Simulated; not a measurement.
# F6MgV, PBE +U with spin-orbit coupling: a self-consistent calculation at fixed positions

Program: an electronic-structure code (development build), plane waves with its own PAW datasets. The cell is a known structure type with other elements put in, at an estimated volume. It was generated, and needn't be a real material.

## Input

Lengths are in Å, energies in eV and positions fractional. Keys for the starting density, mixing and convergence are left out.

```yaml
crystal:
  lattice:
    - [2.469766, 4.277753, 0.0]
    - [-2.469766, 4.277753, 0.0]
    - [0.0, -2.851835, 4.456816]
  atoms:
    - { symbol: F, position: [0.244, 0.624, 0.775] }
    - { symbol: F, position: [0.907, 0.244, 0.775] }
    - { symbol: F, position: [0.624, 0.907, 0.775] }
    - { symbol: F, position: [0.756, 0.376, 0.225] }
    - { symbol: F, position: [0.093, 0.756, 0.225] }
    - { symbol: F, position: [0.376, 0.093, 0.225] }
    - { symbol: Mg, position: [0.5, 0.5, 0.5] }
    - { symbol: V, position: [0.0, 0.0, 0.0], spin: 2, spin_axis: [0.0, -0.53898, 0.84232] }
kpoints:
  mp_grid: { grid: [5, 5, 4], shift: [0.0, 0.0, 0.5] }
magnetization:
  noncollinear: true
  spin_orbit: true
scf:
  occupations: { method: fermi_dirac, width: 0.1172 }
hamiltonian:
  pseudopotentials: { kind: paw_fr }
  xc: pbe
  hubbard:
    projectors: all-electron-ortho-atomic
    sites: [{ species: V, l: d, u_eff: 6.78 }]
basis:
  ecutwfc: 420
```

## Result

- Free energy: -9689.3529 eV per cell, -1211.1691 eV per atom (its zero depends on the PAW datasets)
- Energy extrapolated to zero smearing: -9689.3529 eV per cell
- Valence electrons: 65
- k-points at the start of the run: 50
- Spin: spinor wavefunctions
- Total spin moment of the cell: about (0.1, 0.1, -0.3) μB

Electrons near each atom are the smooth valence density's integral over a sphere (radii in Å: F 0.96, Mg 1.40, V 1.40). The spheres may overlap, only waves up to 11 Å⁻¹ are summed, and the values aren't ionic charges. The spin moments are the program's own, under a smooth weight round each atom that overlaps its neighbours', so an atom can show some of a neighbour's spin and they needn't add up to the total.

| Atom | Electrons | Spin moment (x, y, z), μB |
|---|---|---|
| F 1 | 6.77 | 0.03, 0.02, -0.02 |
| F 2 | 6.77 | 0.00, 0.00, -0.01 |
| F 3 | 6.77 | -0.01, -0.01, -0.03 |
| F 4 | 6.77 | 0.03, 0.02, -0.02 |
| F 5 | 6.77 | 0.00, 0.00, -0.01 |
| F 6 | 6.77 | -0.01, -0.01, -0.03 |
| Mg 7 | 9.43 | 0.00, 0.00, 0.00 |
| V 8 | 13.91 | 0.06, 0.07, -0.25 |

Eigenvalues of the Hubbard occupation matrices (spin and orbital together):

- V 8 3d: 0.11 0.14 0.14 0.14 0.15 0.27 0.28 0.28 0.28 0.99

Long-wave Fourier components of the smooth valence density, as its integral over the cell times exp(-iG·r), in electrons:

| h k l | d, Å | Re | Im |
|---|---|---|---|
| 0 0 1 | 4.457 | 7.76 | 0.00 |
| 0 1 0 | 4.074 | 3.64 | 0.00 |
| 1 0 0 | 4.074 | 3.63 | 0.00 |
| 1 1 -1 | 4.074 | 3.64 | 0.00 |
| 0 1 -1 | 3.603 | 19.7 | 0.00 |
| 1 0 -1 | 3.603 | 19.7 | 0.00 |
| 1 1 0 | 3.603 | 19.7 | 0.00 |
| 0 1 1 | 2.634 | 11.6 | 0.00 |
| 1 0 1 | 2.634 | 11.6 | 0.00 |
| 1 1 -2 | 2.634 | 11.6 | 0.00 |
| 1 -1 0 | 2.470 | -0.67 | 0.00 |
| 1 2 -1 | 2.470 | -0.65 | 0.00 |
| 2 1 -1 | 2.470 | -0.68 | 0.00 |
| 0 1 -2 | 2.268 | -0.55 | 0.00 |

This state isn't known to be the ground state.
